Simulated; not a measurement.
# Se6Ga4, r2SCAN: a self-consistent calculation at fixed positions

Program: an electronic-structure code (development build), plane waves with its own PAW datasets. The cell matches entry 2020137 of the Crystallography Open Database, at 1.017 times its volume per atom.

## Input

Lengths are in Å, energies in eV and positions fractional. Keys for the starting density, mixing and convergence are left out.

```yaml
crystal:
  lattice:
    - [-6.696951, 0.0, 0.0]
    - [2.082802, -6.364828, 0.0]
    - [3.348475, 0.0, 5.857318]
  atoms:
    - { symbol: Se, position: [0.8983, 0.8927, 0.5144] }
    - { symbol: Se, position: [0.3839, 0.3927, 0.4856] }
    - { symbol: Se, position: [0.586, 0.8884, 0.8364] }
    - { symbol: Se, position: [0.7496, 0.3884, 0.1636] }
    - { symbol: Ga, position: [0.2733, 0.0033, 0.4864] }
    - { symbol: Ga, position: [0.7869, 0.5033, 0.5136] }
    - { symbol: Ga, position: [0.5798, 0.0, 0.1596] }
    - { symbol: Ga, position: [0.4202, 0.5, 0.8404] }
    - { symbol: Se, position: [0.2105, 0.8632, 0.1586] }
    - { symbol: Se, position: [0.0519, 0.3632, 0.8414] }
kpoints:
  mp_grid: { grid: [3, 3, 3], shift: [0.0, 0.5, 0.0] }
magnetization:
  spin_polarized: false
scf:
  occupations: { method: fermi_dirac }
  lower_state_search: "off"
hamiltonian:
  pseudopotentials: { kind: paw }
  xc: r2scan
basis:
  ecutwfc: 500
```

## Result

- Free energy: -48036.8284 eV per cell, -4803.6828 eV per atom (its zero depends on the PAW datasets)
- Energy extrapolated to zero smearing: -48036.8284 eV per cell
- Valence electrons: 148
- k-points at the start of the run: 10
- Spin: not polarised

Electrons near each atom are the smooth valence density's integral over a sphere (radii in Å: Se 1.40, Ga 1.40). The spheres may overlap, only waves up to 11 Å⁻¹ are summed, and the values aren't ionic charges.

| Atom | Electrons |
|---|---|
| Se 1 | 15.10 |
| Se 2 | 15.10 |
| Se 3 | 15.09 |
| Se 4 | 15.09 |
| Ga 5 | 12.11 |
| Ga 6 | 12.11 |
| Ga 7 | 12.09 |
| Ga 8 | 12.09 |
| Se 9 | 15.07 |
| Se 10 | 15.07 |

Long-wave Fourier components of the smooth valence density, as its integral over the cell times exp(-iG·r), in electrons:

| h k l | d, Å | Re | Im |
|---|---|---|---|
| 0 0 1 | 5.857 | -8.58 | 0.00 |
| 1 0 0 | 5.593 | -13.3 | 1.85 |
| 1 0 -1 | 5.593 | -13.3 | 1.85 |
| 1 -1 -1 | 4.921 | 2.63 | 6.81 |
| 1 -1 0 | 4.921 | -2.63 | -6.81 |
| 0 1 1 | 4.310 | 0.77 | -15.0 |
| 0 1 -1 | 4.310 | -0.77 | 15.0 |
| 1 1 0 | 3.727 | -2.73 | -8.99 |
| 1 1 -1 | 3.727 | 2.73 | 8.99 |
| 1 0 -2 | 3.328 | -4.77 | 2.22 |
| 1 0 1 | 3.328 | -4.77 | 2.22 |
| 2 0 -1 | 3.182 | 18.0 | -71.2 |
| 0 2 0 | 3.182 | 42.8 | 66.0 |
| 1 -1 1 | 3.169 | -63.9 | 43.2 |

This state isn't known to be the ground state.
